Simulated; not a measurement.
# Se8Fe2In4, r2SCAN: a self-consistent calculation at fixed positions

Program: an electronic-structure code (development build), plane waves with its own PAW datasets. The cell is a crystal's, with a point defect. It was generated, and needn't be a real material.

## Input

Lengths are in Å, energies in eV and positions fractional. Keys for the starting density, mixing and convergence are left out.

```yaml
crystal:
  lattice:
    - [0.007914, 5.633614, 5.629885]
    - [5.652089, 0.007577, 5.630222]
    - [5.6461, 5.627963, 0.013565]
  atoms:
    - { symbol: Se, position: [0.992385, 0.996271, 0.010392] }
    - { symbol: Fe, position: [0.255839, 0.251708, 0.237703] }
    - { symbol: In, position: [0.631933, 0.615092, 0.616252] }
    - { symbol: In, position: [0.131055, 0.604216, 0.622769] }
    - { symbol: In, position: [0.603371, 0.644445, 0.123291] }
    - { symbol: In, position: [0.62342, 0.142217, 0.608957] }
    - { symbol: Se, position: [0.376025, 0.386357, 0.398028] }
    - { symbol: Se, position: [0.407107, 0.860516, 0.865915] }
    - { symbol: Se, position: [0.384235, 0.376366, 0.853061] }
    - { symbol: Se, position: [0.86099, 0.407971, 0.884673] }
    - { symbol: Fe, position: [0.837694, 0.381004, 0.399872] }
    - { symbol: Se, position: [0.853321, 0.859066, 0.882223] }
    - { symbol: Se, position: [0.369978, 0.842396, 0.393902] }
    - { symbol: Se, position: [0.857468, 0.868277, 0.409048] }
kpoints:
  mp_grid: { grid: [3, 3, 3], shift: [0.0, 0.0, 0.0] }
magnetization:
  spin_polarized: false
scf:
  occupations: { method: fermi_dirac }
  lower_state_search: "off"
hamiltonian:
  pseudopotentials: { kind: paw }
  xc: r2scan
basis:
  ecutwfc: 500
```

## Result

- Free energy: -75239.9137 eV per cell, -5374.2795 eV per atom (its zero depends on the PAW datasets)
- Energy extrapolated to zero smearing: -75239.6617 eV per cell
- Valence electrons: 212
- k-points at the start of the run: 14
- Spin: not polarised

Electrons near each atom are the smooth valence density's integral over a sphere (radii in Å: Se 1.40, Fe 1.40, In 1.40). The spheres may overlap, only waves up to 11 Å⁻¹ are summed, and the values aren't ionic charges.

| Atom | Electrons |
|---|---|
| Se 1 | 14.79 |
| Fe 2 | 15.10 |
| In 3 | 11.46 |
| In 4 | 11.48 |
| In 5 | 11.53 |
| In 6 | 11.52 |
| Se 7 | 15.14 |
| Se 8 | 15.02 |
| Se 9 | 15.09 |
| Se 10 | 15.01 |
| Fe 11 | 15.30 |
| Se 12 | 14.97 |
| Se 13 | 15.06 |
| Se 14 | 15.03 |

Long-wave Fourier components of the smooth valence density, as its integral over the cell times exp(-iG·r), in electrons:

| h k l | d, Å | Re | Im |
|---|---|---|---|
| 1 1 1 | 6.514 | -11.4 | -10.8 |
| 0 1 0 | 6.503 | -11.0 | 7.63 |
| 1 0 0 | 6.502 | -11.5 | 8.88 |
| 0 0 1 | 6.493 | -8.71 | 6.70 |
| 0 1 1 | 5.645 | 3.68 | -1.07 |
| 1 0 1 | 5.627 | 0.16 | -1.10 |
| 1 1 0 | 5.623 | -0.40 | 1.54 |
| 1 2 1 | 3.989 | 28.2 | 3.46 |
| 1 1 2 | 3.986 | 26.9 | 0.19 |
| 1 -1 0 | 3.985 | 26.5 | 1.89 |
| 2 1 1 | 3.982 | 26.6 | 1.18 |
| 1 0 -1 | 3.979 | 26.6 | 1.93 |
| 0 1 -1 | 3.973 | 26.9 | 5.47 |
| 1 2 2 | 3.405 | 18.3 | -19.9 |

This state isn't known to be the ground state.
